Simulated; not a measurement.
# Cu2V2O6, a composed functional: a self-consistent calculation at fixed positions

Program: an electronic-structure code (development build), plane waves with its own PAW datasets. The cell is a known structure type with other elements put in, at an estimated volume. It was generated, and needn't be a real material.

## Input

Lengths are in Å, energies in eV and positions fractional. Keys for the starting density, mixing and convergence are left out.

```yaml
crystal:
  lattice:
    - [2.57594019, 4.46165495, 0.0]
    - [-2.57594019, 4.46165495, 0.0]
    - [0.0, -2.9744363, 4.77293295]
  atoms:
    - { symbol: Cu, position: [0.36002, 0.36002, 0.08006] }
    - { symbol: Cu, position: [0.63998, 0.63998, 0.91994] }
    - { symbol: V, position: [0.14758, 0.14758, 0.44274] }
    - { symbol: V, position: [0.85242, 0.85242, 0.55726] }
    - { symbol: O, position: [0.56283, 0.95603, 0.73179] }
    - { symbol: O, position: [0.21293, 0.56283, 0.73179] }
    - { symbol: O, position: [0.95603, 0.21293, 0.73179] }
    - { symbol: O, position: [0.43717, 0.04397, 0.26821] }
    - { symbol: O, position: [0.78707, 0.43717, 0.26821] }
    - { symbol: O, position: [0.04397, 0.78707, 0.26821] }
kpoints:
  mp_grid: { grid: [4, 4, 4], shift: [0.0, 0.0, 0.5] }
magnetization:
  spin_polarized: false
scf:
  occupations: { method: fermi_dirac, width: 0.0744 }
  lower_state_search: "off"
hamiltonian:
  pseudopotentials: { kind: paw }
  xc: { exchange: { slater: 0.73, rpbe: 0.27 }, correlation: lyp }
basis:
  ecutwfc: 420
```

## Result

- Free energy: -22149.2894 eV per cell, -2214.9289 eV per atom (its zero depends on the PAW datasets)
- Energy extrapolated to zero smearing: -22149.2830 eV per cell
- Valence electrons: 100
- k-points at the start of the run: 12
- Spin: not polarised

Electrons near each atom are the smooth valence density's integral over a sphere (radii in Å: Cu 1.40, V 1.40, O 0.95). The spheres may overlap, only waves up to 11 Å⁻¹ are summed, and the values aren't ionic charges.

| Atom | Electrons |
|---|---|
| Cu 1 | 18.39 |
| Cu 2 | 18.39 |
| V 3 | 13.07 |
| V 4 | 13.07 |
| O 5 | 5.61 |
| O 6 | 5.61 |
| O 7 | 5.61 |
| O 8 | 5.61 |
| O 9 | 5.61 |
| O 10 | 5.61 |

Long-wave Fourier components of the smooth valence density, as its integral over the cell times exp(-iG·r), in electrons:

| h k l | d, Å | Re | Im |
|---|---|---|---|
| 0 0 1 | 4.773 | 6.26 | 0.00 |
| 1 1 -1 | 4.260 | -6.10 | 0.00 |
| 0 1 0 | 4.260 | -6.10 | 0.00 |
| 1 0 0 | 4.260 | -6.10 | 0.00 |
| 1 1 0 | 3.787 | -14.5 | 0.00 |
| 0 1 -1 | 3.787 | -14.5 | 0.00 |
| 1 0 -1 | 3.787 | -14.5 | 0.00 |
| 0 1 1 | 2.792 | -36.8 | 0.00 |
| 1 0 1 | 2.792 | -36.8 | 0.00 |
| 1 1 -2 | 2.792 | -36.8 | 0.00 |
| 1 2 -1 | 2.576 | 30.2 | 0.00 |
| 2 1 -1 | 2.576 | 30.2 | 0.00 |
| 1 -1 0 | 2.576 | 30.2 | 0.00 |
| 1 1 1 | 2.410 | 5.55 | 0.00 |

This state isn't known to be the ground state.
